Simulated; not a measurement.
# HHg, HSE06: a self-consistent calculation at fixed positions

Program: an electronic-structure code (development build), plane waves with its own PAW datasets. The cell is a known structure type with other elements put in, at an estimated volume. It was generated, and needn't be a real material.

## Input

Lengths are in Å, energies in eV and positions fractional. Keys for the starting density, mixing and convergence are left out.

```yaml
crystal:
  lattice:
    - [3.11435, 0.0, 0.0]
    - [0.0, 3.11435, 0.0]
    - [0.0, 0.0, 3.11435]
  atoms:
    - { symbol: H, position: [0.5, 0.5, 0.5] }
    - { symbol: Hg, position: [0.0, 0.0, 0.0] }
kpoints:
  mp_grid: { grid: [4, 4, 4], shift: [0, 0, 0] }
magnetization:
  spin_polarized: false
scf:
  occupations: { method: gaussian, width: 0.1516 }
hamiltonian:
  pseudopotentials: { kind: paw }
  xc: hse06
basis:
  ecutwfc: 420
```

## Result

The hybrid ran on the mesh above. Its free energy and density were then corrected to a 6×6×6 mesh, by adding the change that a PBE run showed between the two meshes.

- Free energy: -13830.7453 eV per cell, -6915.3727 eV per atom (its zero depends on the PAW datasets)
- Valence electrons: 21
- k-points at the start of the run: 10
- Spin: not polarised

Electrons near each atom are the smooth valence density's integral over a sphere (radii in Å: H 0.66, Hg 1.40). The spheres may overlap, only waves up to 11 Å⁻¹ are summed, and the values aren't ionic charges.

| Atom | Electrons |
|---|---|
| H 1 | 0.49 |
| Hg 2 | 18.45 |

Long-wave Fourier components of the smooth valence density, as its integral over the cell times exp(-iG·r), in electrons:

| h k l | d, Å | Re | Im |
|---|---|---|---|
| 0 0 1 | 3.114 | 12.2 | 0.00 |
| 0 1 0 | 3.114 | 12.2 | 0.00 |
| 1 0 0 | 3.114 | 12.2 | 0.00 |
| 0 1 1 | 2.202 | 9.41 | 0.00 |
| 0 1 -1 | 2.202 | 9.41 | 0.00 |
| 1 0 1 | 2.202 | 9.41 | 0.00 |
| 1 0 -1 | 2.202 | 9.41 | 0.00 |
| 1 1 0 | 2.202 | 9.41 | 0.00 |
| 1 -1 0 | 2.202 | 9.41 | 0.00 |
| 1 1 1 | 1.798 | 6.23 | 0.00 |
| 1 1 -1 | 1.798 | 6.23 | 0.00 |
| 1 -1 1 | 1.798 | 6.23 | 0.00 |
| 1 -1 -1 | 1.798 | 6.23 | 0.00 |
| 0 0 2 | 1.557 | 4.97 | 0.00 |

This state isn't known to be the ground state.
